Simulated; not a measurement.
# In4H4O4, r2SCAN: a self-consistent calculation at fixed positions

Program: an electronic-structure code (development build), plane waves with its own PAW datasets. The cell is a known structure type with other elements put in, at an estimated volume. It was generated, and needn't be a real material.

## Input

Lengths are in Å, energies in eV and positions fractional. Keys for the starting density, mixing and convergence are left out.

```yaml
crystal:
  lattice:
    - [5.471037, 0.0, 0.0]
    - [0.0, 3.653537, 0.0]
    - [-2.490021, 0.0, 6.709801]
  atoms:
    - { symbol: In, position: [0.764, 0.257, 0.059] }
    - { symbol: In, position: [0.736, 0.757, 0.441] }
    - { symbol: In, position: [0.236, 0.743, 0.941] }
    - { symbol: In, position: [0.264, 0.243, 0.559] }
    - { symbol: H, position: [0.306, 0.139, 0.237] }
    - { symbol: H, position: [0.194, 0.639, 0.263] }
    - { symbol: H, position: [0.694, 0.861, 0.763] }
    - { symbol: H, position: [0.806, 0.361, 0.737] }
    - { symbol: O, position: [0.445, 0.264, 0.211] }
    - { symbol: O, position: [0.055, 0.764, 0.289] }
    - { symbol: O, position: [0.555, 0.736, 0.789] }
    - { symbol: O, position: [0.945, 0.236, 0.711] }
kpoints:
  mp_grid: { grid: [4, 5, 3], shift: [0.0, 0.5, 0.5] }
magnetization:
  spin_polarized: false
scf:
  occupations: { method: gaussian, width: 0.0397 }
  lower_state_search: "off"
hamiltonian:
  pseudopotentials: { kind: paw }
  xc: r2scan
basis:
  ecutwfc: 500
```

## Result

- Free energy: -24780.4882 eV per cell, -2065.0407 eV per atom (its zero depends on the PAW datasets)
- Energy extrapolated to zero smearing: -24780.4882 eV per cell
- Valence electrons: 80
- k-points at the start of the run: 21
- Spin: not polarised

Electrons near each atom are the smooth valence density's integral over a sphere (radii in Å: In 1.40, H 0.66, O 0.95). The spheres may overlap, only waves up to 11 Å⁻¹ are summed, and the values aren't ionic charges.

| Atom | Electrons |
|---|---|
| In 1 | 11.43 |
| In 2 | 11.43 |
| In 3 | 11.43 |
| In 4 | 11.43 |
| H 5 | 1.10 |
| H 6 | 1.10 |
| H 7 | 1.10 |
| H 8 | 1.10 |
| O 9 | 5.86 |
| O 10 | 5.86 |
| O 11 | 5.86 |
| O 12 | 5.86 |

Long-wave Fourier components of the smooth valence density, as its integral over the cell times exp(-iG·r), in electrons:

| h k l | d, Å | Re | Im |
|---|---|---|---|
| 1 0 -1 | 5.000 | -6.42 | 0.00 |
| 1 0 1 | 3.526 | 1.98 | 0.00 |
| 0 0 2 | 3.355 | 5.32 | 0.00 |
| 0 1 1 | 3.209 | -1.55 | 0.00 |
| 0 1 -1 | 3.209 | -1.55 | 0.00 |
| 1 1 0 | 2.976 | 0.85 | 0.00 |
| 1 -1 0 | 2.976 | 0.85 | 0.00 |
| 1 1 -1 | 2.950 | 10.2 | 0.00 |
| 1 -1 -1 | 2.950 | -10.2 | 0.00 |
| 2 0 0 | 2.565 | -14.5 | 0.00 |
| 1 1 1 | 2.537 | 36.7 | 0.00 |
| 1 -1 1 | 2.537 | -36.7 | 0.00 |
| 2 0 -2 | 2.500 | -36.0 | 0.00 |
| 1 1 -2 | 2.490 | -0.16 | 0.00 |

This state isn't known to be the ground state.
